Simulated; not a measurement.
# Te4Bi4Mn2, r2SCAN: a self-consistent calculation at fixed positions

Program: an electronic-structure code (development build), plane waves with its own PAW datasets. The cell is a known structure type with other elements put in, at an estimated volume. It was generated, and needn't be a real material.

## Input

Lengths are in Å, energies in eV and positions fractional. Keys for the starting density, mixing and convergence are left out.

```yaml
crystal:
  lattice:
    - [0.0, 0.0, 6.597321]
    - [7.230083, 0.0, 0.0]
    - [3.615041, 6.870323, -3.29866]
  atoms:
    - { symbol: Te, position: [0.8948, 0.2984, 0.7896] }
    - { symbol: Te, position: [0.1052, 0.7016, 0.2104] }
    - { symbol: Te, position: [0.6052, 0.088, 0.2104] }
    - { symbol: Te, position: [0.3948, 0.912, 0.7896] }
    - { symbol: Bi, position: [0.1451, 0.1845, 0.2902] }
    - { symbol: Bi, position: [0.8549, 0.8155, 0.7098] }
    - { symbol: Bi, position: [0.3549, 0.4747, 0.7098] }
    - { symbol: Bi, position: [0.6451, 0.5253, 0.2902] }
    - { symbol: Mn, position: [0.25, 0.0, 0.0] }
    - { symbol: Mn, position: [0.75, 0.0, 0.0] }
kpoints:
  mp_grid: { grid: [3, 3, 3], shift: [0.0, 0.0, 0.5] }
magnetization:
  spin_polarized: false
scf:
  occupations: { method: fermi_dirac, width: 0.0849 }
  lower_state_search: "off"
hamiltonian:
  pseudopotentials: { kind: paw }
  xc: r2scan
basis:
  ecutwfc: 500
```

## Result

- Free energy: -85425.7787 eV per cell, -8542.5779 eV per atom (its zero depends on the PAW datasets)
- Energy extrapolated to zero smearing: -85425.6319 eV per cell
- Valence electrons: 154
- k-points at the start of the run: 8
- Spin: not polarised

Electrons near each atom are the smooth valence density's integral over a sphere (radii in Å: Te 1.40, Bi 1.40, Mn 1.40). The spheres may overlap, only waves up to 11 Å⁻¹ are summed, and the values aren't ionic charges.

| Atom | Electrons |
|---|---|
| Te 1 | 14.07 |
| Te 2 | 14.07 |
| Te 3 | 14.07 |
| Te 4 | 14.07 |
| Bi 5 | 12.62 |
| Bi 6 | 12.62 |
| Bi 7 | 12.62 |
| Bi 8 | 12.62 |
| Mn 9 | 14.43 |
| Mn 10 | 14.43 |

Long-wave Fourier components of the smooth valence density, as its integral over the cell times exp(-iG·r), in electrons:

| h k l | d, Å | Re | Im |
|---|---|---|---|
| 0 0 1 | 6.870 | 28.7 | 0.00 |
| 0 1 1 | 6.398 | 27.8 | 0.00 |
| 0 1 0 | 6.398 | 27.8 | 0.00 |
| 1 -1 -2 | 3.975 | 7.59 | 0.00 |
| 1 1 1 | 3.975 | 7.59 | 0.00 |
| 1 1 -1 | 3.975 | -7.59 | 0.00 |
| 1 -1 0 | 3.975 | -7.59 | 0.00 |
| 0 1 2 | 3.869 | 34.7 | 0.00 |
| 0 1 -1 | 3.869 | 34.7 | 0.00 |
| 0 2 1 | 3.615 | -29.8 | 0.00 |
| 0 0 2 | 3.435 | -45.5 | 0.00 |
| 2 0 -1 | 3.299 | 52.8 | 0.00 |
| 0 2 2 | 3.199 | 18.8 | 0.00 |
| 0 2 0 | 3.199 | 18.8 | 0.00 |

This state isn't known to be the ground state.
